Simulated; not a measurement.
# F6KCo2Mo, r2SCAN: a self-consistent calculation at fixed positions

Program: an electronic-structure code (development build), plane waves with its own PAW datasets. The cell is a known structure type with other elements put in, then strained and with its atoms displaced. It was generated, and needn't be a real material.

## Input

Lengths are in Å, energies in eV and positions fractional. Keys for the starting density, mixing and convergence are left out.

```yaml
crystal:
  lattice:
    - [-0.007143, 4.163928, 4.156322]
    - [4.140725, 0.013931, 4.135249]
    - [4.140591, 4.142721, 0.014065]
  atoms:
    - { symbol: F, position: [0.757129, 0.229543, 0.239748] }
    - { symbol: F, position: [0.235024, 0.769121, 0.240717] }
    - { symbol: F, position: [0.213029, 0.780748, 0.768438] }
    - { symbol: F, position: [0.77576, 0.241587, 0.763244] }
    - { symbol: F, position: [0.210338, 0.229899, 0.786713] }
    - { symbol: F, position: [0.776246, 0.779844, 0.211518] }
    - { symbol: K, position: [0.477989, 0.50531, 0.495376] }
    - { symbol: Co, position: [0.242995, 0.266336, 0.244994] }
    - { symbol: Co, position: [0.75834, 0.731139, 0.746112] }
    - { symbol: Mo, position: [0.00682, 0.995878, 0.989053] }
kpoints:
  mp_grid: { grid: [4, 4, 4], shift: [0.0, 0.5, 0.5] }
magnetization:
  spin_polarized: false
scf:
  occupations: { method: fermi_dirac }
  lower_state_search: "off"
hamiltonian:
  pseudopotentials: { kind: paw }
  xc: r2scan
basis:
  ecutwfc: 500
```

## Result

- Free energy: -21622.8769 eV per cell, -2162.2877 eV per atom (its zero depends on the PAW datasets)
- Energy extrapolated to zero smearing: -21622.4811 eV per cell
- Valence electrons: 99
- k-points at the start of the run: 32
- Spin: not polarised

Electrons near each atom are the smooth valence density's integral over a sphere (radii in Å: F 0.96, K 1.40, Co 1.39, Mo 1.40). The spheres may overlap, only waves up to 11 Å⁻¹ are summed, and the values aren't ionic charges.

| Atom | Electrons |
|---|---|
| F 1 | 6.75 |
| F 2 | 6.78 |
| F 3 | 6.82 |
| F 4 | 6.77 |
| F 5 | 6.82 |
| F 6 | 6.79 |
| K 7 | 8.28 |
| Co 8 | 15.76 |
| Co 9 | 15.76 |
| Mo 10 | 13.97 |

Long-wave Fourier components of the smooth valence density, as its integral over the cell times exp(-iG·r), in electrons:

| h k l | d, Å | Re | Im |
|---|---|---|---|
| 1 0 0 | 4.803 | 11.0 | -1.16 |
| 1 1 1 | 4.792 | 9.83 | -0.40 |
| 0 1 0 | 4.771 | 5.41 | 0.30 |
| 0 0 1 | 4.770 | 8.66 | 0.43 |
| 1 0 1 | 4.146 | 0.08 | 2.62 |
| 0 1 1 | 4.144 | 0.48 | -0.31 |
| 1 1 0 | 4.139 | 0.83 | 0.20 |
| 2 1 1 | 2.942 | 27.3 | 4.08 |
| 1 -1 0 | 2.934 | 26.8 | -0.47 |
| 1 0 -1 | 2.931 | 27.8 | -2.93 |
| 1 1 2 | 2.929 | 26.7 | 4.29 |
| 1 2 1 | 2.926 | 26.9 | 0.92 |
| 0 1 -1 | 2.917 | 27.2 | -0.59 |
| 2 0 1 | 2.507 | 0.24 | -0.63 |

This state isn't known to be the ground state.
